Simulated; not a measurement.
# Pd5Pb10, PBE: a self-consistent calculation at fixed positions

Program: an electronic-structure code (development build), plane waves with its own PAW datasets. The cell is a slab in vacuum. It was generated, and needn't be a real material.

## Input

Lengths are in Å, energies in eV and positions fractional. Keys for the starting density, mixing and convergence are left out.

```yaml
crystal:
  lattice:
    - [5.000901, 0.0, 0.0]
    - [2.481875, -4.385497, 0.0]
    - [0.0, 0.0, 29.868741]
  atoms:
    - { symbol: Pd, position: [0.29371, 0.312933, 0.13493] }
    - { symbol: Pd, position: [0.65658, 0.514661, 0.272534] }
    - { symbol: Pd, position: [0.973078, 0.916031, 0.408962] }
    - { symbol: Pd, position: [0.306309, 0.20613, 0.555016] }
    - { symbol: Pd, position: [0.625156, 0.512877, 0.711648] }
    - { symbol: Pb, position: [0.130297, 0.415414, 0.018376] }
    - { symbol: Pb, position: [0.500559, 0.711029, 0.15381] }
    - { symbol: Pb, position: [0.984562, 0.93825, 0.297109] }
    - { symbol: Pb, position: [0.196364, 0.300753, 0.437891] }
    - { symbol: Pb, position: [0.609944, 0.577409, 0.586197] }
    - { symbol: Pb, position: [0.903141, 0.004556, 0.074638] }
    - { symbol: Pb, position: [0.372256, 0.243114, 0.234533] }
    - { symbol: Pb, position: [0.579964, 0.598411, 0.376309] }
    - { symbol: Pb, position: [0.048902, 0.919596, 0.519185] }
    - { symbol: Pb, position: [0.334662, 0.254311, 0.66209] }
kpoints:
  mp_grid: { grid: [4, 4, 1], shift: [0.5, 0.0, 0.0] }
magnetization:
  spin_polarized: false
scf:
  occupations: { method: fermi_dirac, width: 0.1303 }
  lower_state_search: "off"
hamiltonian:
  pseudopotentials: { kind: paw }
  xc: pbe
basis:
  ecutwfc: 420
```

## Result

- Free energy: -153924.9183 eV per cell, -10261.6612 eV per atom (its zero depends on the PAW datasets)
- Energy extrapolated to zero smearing: -153924.6378 eV per cell
- Valence electrons: 230
- k-points at the start of the run: 8
- Spin: not polarised

Electrons near each atom are the smooth valence density's integral over a sphere (radii in Å: Pd 1.40, Pb 1.40). The spheres may overlap, only waves up to 11 Å⁻¹ are summed, and the values aren't ionic charges.

| Atom | Electrons |
|---|---|
| Pd 1 | 17.13 |
| Pd 2 | 17.21 |
| Pd 3 | 17.15 |
| Pd 4 | 17.16 |
| Pd 5 | 16.98 |
| Pb 6 | 11.88 |
| Pb 7 | 11.94 |
| Pb 8 | 11.96 |
| Pb 9 | 11.95 |
| Pb 10 | 11.92 |
| Pb 11 | 11.92 |
| Pb 12 | 11.97 |
| Pb 13 | 11.94 |
| Pb 14 | 11.97 |
| Pb 15 | 11.85 |

Long-wave Fourier components of the smooth valence density, as the integral over the cell of the density times exp(-iG·r), in electrons:

| h k l | d, Å | Re | Im |
|---|---|---|---|
| 0 0 1 | 29.869 | -51.2 | -58.2 |
| 0 0 2 | 14.934 | 1.24 | -42.0 |
| 0 0 3 | 9.956 | 11.5 | -11.6 |
| 0 0 4 | 7.467 | -1.83 | -4.17 |
| 0 0 5 | 5.974 | -8.46 | 2.40 |
| 0 0 6 | 4.978 | -27.6 | -15.2 |
| 0 1 0 | 4.386 | -21.0 | -23.7 |
| 1 0 0 | 4.352 | -13.6 | -20.5 |
| 0 1 1 | 4.339 | -2.63 | -11.7 |
| 0 1 -1 | 4.339 | -14.0 | 5.46 |
| 1 1 0 | 4.336 | 3.73 | -5.61 |
| 1 0 1 | 4.307 | -1.27 | -7.95 |
| 1 0 -1 | 4.307 | 4.28 | 11.2 |
| 1 1 1 | 4.291 | -3.79 | 3.75 |

This state isn't known to be the ground state.
